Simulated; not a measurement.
# CuCrS2, r2SCANh: a self-consistent calculation at fixed positions

Program: an electronic-structure code (development build), plane waves with its own PAW datasets. The cell is a crystal's, with a point defect. It was generated, and needn't be a real material.

## Input

Lengths are in Å, energies in eV and positions fractional. Keys for the starting density, mixing and convergence are left out.

```yaml
crystal:
  lattice:
    - [1.776139, 3.032013, -0.015751]
    - [-1.787607, 3.038634, 0.014075]
    - [-1.837509, 1.013338, 6.32096]
  atoms:
    - { symbol: Cu, position: [0.23145, 0.506875, 0.786107], spin: 1.0 }
    - { symbol: Cr, position: [0.844405, 0.290082, 0.585356], spin: -3.0 }
    - { symbol: S, position: [0.148476, 0.721933, 0.392491] }
    - { symbol: S, position: [0.007725, 0.999591, 0.992627] }
kpoints:
  mp_grid: { grid: [4, 4, 2], shift: [0, 0, 0] }
magnetization:
  spin_polarized: true
scf:
  occupations: { method: methfessel_paxton, width: 0.0118 }
hamiltonian:
  pseudopotentials: { kind: paw }
  xc: r2scanh
basis:
  ecutwfc: 500
```

## Result

The hybrid ran on the mesh above. Its free energy and density were then corrected to a 6×6×3 mesh, by adding the change that an r2SCAN run showed between the two meshes.

- Free energy: -11824.0006 eV per cell, -2956.0001 eV per atom (its zero depends on the PAW datasets)
- Valence electrons: 45
- k-points at the start of the run: 20
- Spin: collinear
- Total spin moment of the cell: about -3.0 μB

Electrons near each atom are the smooth valence density's integral over a sphere (radii in Å: Cu 1.40, Cr 1.40, S 1.32). The spheres may overlap, only waves up to 11 Å⁻¹ are summed, and the values aren't ionic charges. The spin moments are the program's own, from other spheres that don't overlap.

| Atom | Electrons | Spin moment, μB |
|---|---|---|
| Cu 1 | 18.89 | -0.02 |
| Cr 2 | 13.51 | -2.97 |
| S 3 | 5.43 | 0.18 |
| S 4 | 5.32 | 0.21 |

Long-wave Fourier components of the smooth valence density, as the integral over the cell of the density times exp(-iG·r), in electrons:

| h k l | d, Å | Re | Im |
|---|---|---|---|
| 0 0 1 | 6.306 | -5.64 | 20.8 |
| 0 0 2 | 3.153 | -5.25 | 1.08 |
| 0 1 1 | 3.045 | 7.41 | -9.09 |
| 1 0 0 | 3.021 | 11.1 | -8.92 |
| 1 1 0 | 2.997 | 9.47 | 9.27 |
| 1 0 -1 | 2.931 | -11.6 | -11.8 |
| 0 1 0 | 2.915 | -14.7 | -5.87 |
| 1 1 1 | 2.890 | -13.7 | 8.78 |
| 0 1 2 | 2.597 | 3.69 | -8.11 |
| 1 0 1 | 2.557 | 5.89 | -4.41 |
| 1 1 -1 | 2.555 | 4.88 | 5.94 |
| 1 0 -2 | 2.401 | -10.1 | 16.5 |
| 0 1 -1 | 2.371 | -3.61 | 18.7 |
| 1 1 2 | 2.367 | -6.66 | -17.9 |

This state isn't known to be the ground state. The atoms' spin moments are those before the correction to the finer mesh. A hybrid can settle in a wrong state on a partly filled d or f shell, so these values are doubtful.
